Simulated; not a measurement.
# Rb4Ga4H8, PBE: a self-consistent calculation at fixed positions

Program: an electronic-structure code (development build), plane waves with its own PAW datasets. The cell is strained, with displaced atoms. It was generated, and needn't be a real material.

## Input

Lengths are in Å, energies in eV and positions fractional. Keys for the starting density, mixing and convergence are left out.

```yaml
crystal:
  lattice:
    - [7.53165, 0.113154, 0.012365]
    - [0.068069, 4.45679, 0.021578]
    - [0.015837, 0.045942, 9.620298]
  atoms:
    - { symbol: Rb, position: [0.38733, 0.221855, 0.186363] }
    - { symbol: Rb, position: [0.099908, 0.757227, 0.691372] }
    - { symbol: Rb, position: [0.908508, 0.277467, 0.322702] }
    - { symbol: Rb, position: [0.654829, 0.783516, 0.849791] }
    - { symbol: Ga, position: [0.469711, 0.254181, 0.546892] }
    - { symbol: Ga, position: [0.060365, 0.743315, 0.012551] }
    - { symbol: Ga, position: [0.942046, 0.255641, 0.962822] }
    - { symbol: Ga, position: [0.563929, 0.727744, 0.463917] }
    - { symbol: H, position: [0.218523, 0.28429, 0.468854] }
    - { symbol: H, position: [0.276828, 0.780762, 0.96935] }
    - { symbol: H, position: [0.727873, 0.2066, 0.036676] }
    - { symbol: H, position: [0.787856, 0.813344, 0.510095] }
    - { symbol: H, position: [0.059944, 0.767754, 0.183155] }
    - { symbol: H, position: [0.41215, 0.249198, 0.725223] }
    - { symbol: H, position: [0.591377, 0.737572, 0.286856] }
    - { symbol: H, position: [0.8835, 0.267656, 0.792399] }
kpoints:
  mp_grid: { grid: [3, 4, 2], shift: [0.5, 0.5, 0.0] }
magnetization:
  spin_polarized: false
scf:
  occupations: { method: fermi_dirac }
  lower_state_search: "off"
hamiltonian:
  pseudopotentials: { kind: paw }
  xc: pbe
basis:
  ecutwfc: 420
```

## Result

- Free energy: -28330.9320 eV per cell, -1770.6832 eV per atom (its zero depends on the PAW datasets)
- Energy extrapolated to zero smearing: -28330.9320 eV per cell
- Valence electrons: 96
- k-points at the start of the run: 12
- Spin: not polarised

Electrons near each atom are the smooth valence density's integral over a sphere (radii in Å: Rb 1.40, Ga 1.40, H 0.66). The spheres may overlap, only waves up to 11 Å⁻¹ are summed, and the values aren't ionic charges.

| Atom | Electrons |
|---|---|
| Rb 1 | 7.46 |
| Rb 2 | 7.48 |
| Rb 3 | 7.46 |
| Rb 4 | 7.48 |
| Ga 5 | 12.08 |
| Ga 6 | 12.37 |
| Ga 7 | 12.29 |
| Ga 8 | 12.21 |
| H 9 | 0.60 |
| H 10 | 0.65 |
| H 11 | 0.64 |
| H 12 | 0.63 |
| H 13 | 0.67 |
| H 14 | 0.62 |
| H 15 | 0.65 |
| H 16 | 0.66 |

Long-wave Fourier components of the smooth valence density, as its integral over the cell times exp(-iG·r), in electrons:

| h k l | d, Å | Re | Im |
|---|---|---|---|
| 0 0 1 | 9.620 | 2.13 | 2.01 |
| 1 0 0 | 7.529 | 2.18 | 3.59 |
| 1 0 1 | 5.938 | 33.0 | 1.15 |
| 1 0 -1 | 5.920 | 35.1 | -3.46 |
| 0 0 2 | 4.810 | 25.6 | 4.36 |
| 0 1 0 | 4.455 | -0.54 | -0.08 |
| 1 0 2 | 4.059 | -17.4 | 7.71 |
| 0 1 1 | 4.057 | -5.92 | 3.06 |
| 1 0 -2 | 4.048 | 15.9 | -1.86 |
| 0 1 -1 | 4.028 | 11.0 | 0.50 |
| 1 1 0 | 3.886 | -1.29 | 1.44 |
| 1 -1 0 | 3.784 | -0.84 | -2.17 |
| 2 0 0 | 3.764 | 32.4 | -3.29 |
| 1 1 1 | 3.616 | 2.18 | 2.46 |

This state isn't known to be the ground state.
